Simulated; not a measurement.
# Sr2MoMgO6, r2SCAN +U: a self-consistent calculation at fixed positions

Program: an electronic-structure code (development build), plane waves with its own PAW datasets. The cell is strained, with displaced atoms. It was generated, and needn't be a real material.

## Input

Lengths are in Å, energies in eV and positions fractional. Keys for the starting density, mixing and convergence are left out.

```yaml
crystal:
  lattice:
    - [-0.109459, 5.713736, 0.152474]
    - [5.565461, -0.107975, 0.024137]
    - [2.711548, 2.692849, -4.062305]
  atoms:
    - { symbol: Sr, position: [0.237022, 0.73466, 0.507765] }
    - { symbol: Sr, position: [0.772024, 0.276984, 0.468611] }
    - { symbol: Mo, position: [0.985711, 0.994718, 0.013105] }
    - { symbol: Mg, position: [0.502512, 0.513192, 0.976558] }
    - { symbol: O, position: [0.247141, 0.257295, 0.503853] }
    - { symbol: O, position: [0.737649, 0.73311, 0.501256] }
    - { symbol: O, position: [0.202649, 0.225861, 0.025537] }
    - { symbol: O, position: [0.791721, 0.741481, 0.946356] }
    - { symbol: O, position: [0.295658, 0.809649, 0.963425] }
    - { symbol: O, position: [0.745438, 0.240181, 0.973915] }
kpoints:
  mp_grid: { grid: [4, 4, 4], shift: [0.5, 0.5, 0.0] }
magnetization:
  spin_polarized: true
  magnetic_field: 32.23
scf:
  occupations: { method: fermi_dirac, width: 0.0708 }
hamiltonian:
  pseudopotentials: { kind: paw }
  xc: r2scan
  hubbard:
    projectors: all-electron-ortho-atomic
    sites: [{ species: Mo, l: d, u_eff: 0.81 }]
basis:
  ecutwfc: 500
```

## Result

- Free energy: -17426.5452 eV per cell, -1742.6545 eV per atom (its zero depends on the PAW datasets)
- Energy extrapolated to zero smearing: -17426.5452 eV per cell
- Valence electrons: 80
- k-points at the start of the run: 32
- Spin: collinear, with every site's spin moment under 0.01 μB

Electrons near each atom are the smooth valence density's integral over a sphere (radii in Å: Sr 1.40, Mo 1.40, Mg 1.40, O 0.95). The spheres may overlap, only waves up to 11 Å⁻¹ are summed, and the values aren't ionic charges.

| Atom | Electrons |
|---|---|
| Sr 1 | 7.99 |
| Sr 2 | 7.99 |
| Mo 3 | 13.20 |
| Mg 4 | 9.82 |
| O 5 | 5.66 |
| O 6 | 5.71 |
| O 7 | 5.80 |
| O 8 | 5.72 |
| O 9 | 5.69 |
| O 10 | 5.70 |

Eigenvalues of the Hubbard occupation matrices (spin up; spin down):

- Mo 3 4d: 0.38 0.39 0.40 0.42 0.42; 0.38 0.39 0.40 0.42 0.42

Long-wave Fourier components of the smooth valence density, as its integral over the cell times exp(-iG·r), in electrons:

| h k l | d, Å | Re | Im |
|---|---|---|---|
| 1 0 0 | 4.822 | 4.56 | 1.28 |
| 0 1 0 | 4.640 | 2.22 | 0.81 |
| 0 1 1 | 4.598 | 2.87 | -1.17 |
| 1 0 1 | 4.587 | 1.55 | -0.93 |
| 0 0 1 | 4.146 | 15.0 | 2.62 |
| 1 -1 0 | 4.062 | 15.2 | 0.00 |
| 1 1 1 | 3.907 | 15.1 | -1.75 |
| 1 -1 -1 | 2.947 | 13.2 | -0.30 |
| 1 1 0 | 2.907 | 13.5 | -4.45 |
| 1 -1 1 | 2.858 | 13.9 | 0.07 |
| 2 0 1 | 2.852 | 14.6 | 1.83 |
| 1 1 2 | 2.784 | 13.5 | -0.27 |
| 0 2 1 | 2.781 | 14.5 | -1.45 |
| 1 0 -1 | 2.541 | 0.63 | 2.56 |

This state isn't known to be the ground state.
